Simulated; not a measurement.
# Au4Bi2La4, r2SCAN: a self-consistent calculation at fixed positions

Program: an electronic-structure code (development build), plane waves with its own PAW datasets. The cell is a known structure type with other elements put in, then strained and with its atoms displaced. It was generated, and needn't be a real material.

## Input

Lengths are in Å, energies in eV and positions fractional. Keys for the starting density, mixing and convergence are left out.

```yaml
crystal:
  lattice:
    - [8.183318, -0.003175, -0.00147]
    - [-0.003175, 8.171857, -0.039789]
    - [-0.000727, -0.019685, 4.071495]
  atoms:
    - { symbol: Au, position: [0.361081, 0.879861, 0.962344] }
    - { symbol: Au, position: [0.113163, 0.362659, 0.046831] }
    - { symbol: Au, position: [0.608628, 0.116611, 0.010714] }
    - { symbol: Au, position: [0.857027, 0.65104, 0.99747] }
    - { symbol: Bi, position: [0.009412, 0.986532, 0.971192] }
    - { symbol: Bi, position: [0.492065, 0.516012, 0.048294] }
    - { symbol: La, position: [0.202905, 0.670456, 0.52583] }
    - { symbol: La, position: [0.30513, 0.173648, 0.475163] }
    - { symbol: La, position: [0.83762, 0.321834, 0.482363] }
    - { symbol: La, position: [0.68719, 0.839048, 0.48458] }
kpoints:
  mp_grid: { grid: [3, 3, 5], shift: [0.5, 0.0, 0.5] }
magnetization:
  spin_polarized: false
scf:
  occupations: { method: fermi_dirac }
  lower_state_search: "off"
hamiltonian:
  pseudopotentials: { kind: paw }
  xc: r2scan
basis:
  ecutwfc: 500
```

## Result

- Free energy: -102543.3969 eV per cell, -10254.3397 eV per atom (its zero depends on the PAW datasets)
- Energy extrapolated to zero smearing: -102543.3045 eV per cell
- Valence electrons: 150
- k-points at the start of the run: 23
- Spin: not polarised

Electrons near each atom are the smooth valence density's integral over a sphere (radii in Å: Au 1.40, Bi 1.40, La 1.40). The spheres may overlap, only waves up to 11 Å⁻¹ are summed, and the values aren't ionic charges.

| Atom | Electrons |
|---|---|
| Au 1 | 18.02 |
| Au 2 | 18.00 |
| Au 3 | 17.93 |
| Au 4 | 17.94 |
| Bi 5 | 12.94 |
| Bi 6 | 12.91 |
| La 7 | 8.22 |
| La 8 | 8.21 |
| La 9 | 8.15 |
| La 10 | 8.22 |

Long-wave Fourier components of the smooth valence density, as its integral over the cell times exp(-iG·r), in electrons:

| h k l | d, Å | Re | Im |
|---|---|---|---|
| 1 0 0 | 8.183 | 0.15 | -2.73 |
| 0 1 0 | 8.172 | 4.97 | 3.19 |
| 1 -1 0 | 5.785 | -9.64 | 1.03 |
| 1 1 0 | 5.780 | -15.7 | -2.92 |
| 2 0 0 | 4.092 | 3.42 | 1.24 |
| 0 2 0 | 4.086 | 2.94 | 0.44 |
| 0 0 1 | 4.071 | 53.1 | -4.04 |
| 2 -1 0 | 3.660 | 26.4 | 4.78 |
| 0 1 -1 | 3.658 | 10.7 | -4.71 |
| 2 1 0 | 3.658 | -26.2 | -9.34 |
| 1 -2 0 | 3.657 | -28.2 | -10.2 |
| 1 2 0 | 3.654 | 15.1 | 5.85 |
| 1 0 -1 | 3.646 | -2.16 | -0.54 |
| 1 0 1 | 3.645 | 0.37 | 0.97 |

This state isn't known to be the ground state.
